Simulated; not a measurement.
# Si2Ho, PBE: a self-consistent calculation at fixed positions

Program: an electronic-structure code (development build), plane waves with its own PAW datasets. The cell is a known structure type with other elements put in, then strained and with its atoms displaced. It was generated, and needn't be a real material.

## Input

Lengths are in Å, energies in eV and positions fractional. Keys for the starting density, mixing and convergence are left out.

```yaml
crystal:
  lattice:
    - [3.812738, 0.020249, 0.018574]
    - [-1.888833, 3.245095, -0.007056]
    - [0.021585, 0.002994, 4.305264]
  atoms:
    - { symbol: Si, position: [0.309023, 0.663746, 0.473323] }
    - { symbol: Si, position: [0.66288, 0.346033, 0.531968] }
    - { symbol: Ho, position: [0.993476, 0.008223, 0.003715] }
kpoints:
  mp_grid: { grid: [5, 6, 4], shift: [0.5, 0.5, 0.0] }
magnetization:
  spin_polarized: false
scf:
  occupations: { method: fermi_dirac }
  lower_state_search: "off"
hamiltonian:
  pseudopotentials: { kind: paw }
  xc: pbe
basis:
  ecutwfc: 420
```

## Result

- Free energy: -12590.0220 eV per cell, -4196.6740 eV per atom (its zero depends on the PAW datasets)
- Energy extrapolated to zero smearing: -12589.7199 eV per cell
- Valence electrons: 29
- k-points at the start of the run: 60
- Spin: not polarised

Electrons near each atom are the smooth valence density's integral over a sphere (radii in Å: Si 1.40, Ho 1.40). The spheres may overlap, only waves up to 11 Å⁻¹ are summed, and the values aren't ionic charges.

| Atom | Electrons |
|---|---|
| Si 1 | 3.95 |
| Si 2 | 3.95 |
| Ho 3 | 19.06 |

Long-wave Fourier components of the smooth valence density, as its integral over the cell times exp(-iG·r), in electrons:

| h k l | d, Å | Re | Im |
|---|---|---|---|
| 0 0 1 | 4.305 | 12.3 | -0.32 |
| 1 0 0 | 3.305 | 13.2 | 0.48 |
| 1 -1 0 | 3.275 | 12.9 | 1.16 |
| 0 1 0 | 3.255 | 12.8 | -0.69 |
| 1 0 1 | 2.634 | 12.7 | 0.24 |
| 1 -1 1 | 2.616 | 13.1 | 0.94 |
| 1 0 -1 | 2.610 | 13.0 | 0.87 |
| 0 1 1 | 2.598 | 13.1 | -0.96 |
| 1 -1 -1 | 2.596 | 12.5 | 1.47 |
| 0 1 -1 | 2.595 | 12.7 | -0.35 |
| 0 0 2 | 2.153 | 10.5 | -0.49 |
| 2 -1 0 | 1.906 | 8.65 | 1.15 |
| 1 1 0 | 1.895 | 8.64 | -0.10 |
| 1 -2 0 | 1.877 | 8.43 | 1.22 |

This state isn't known to be the ground state.
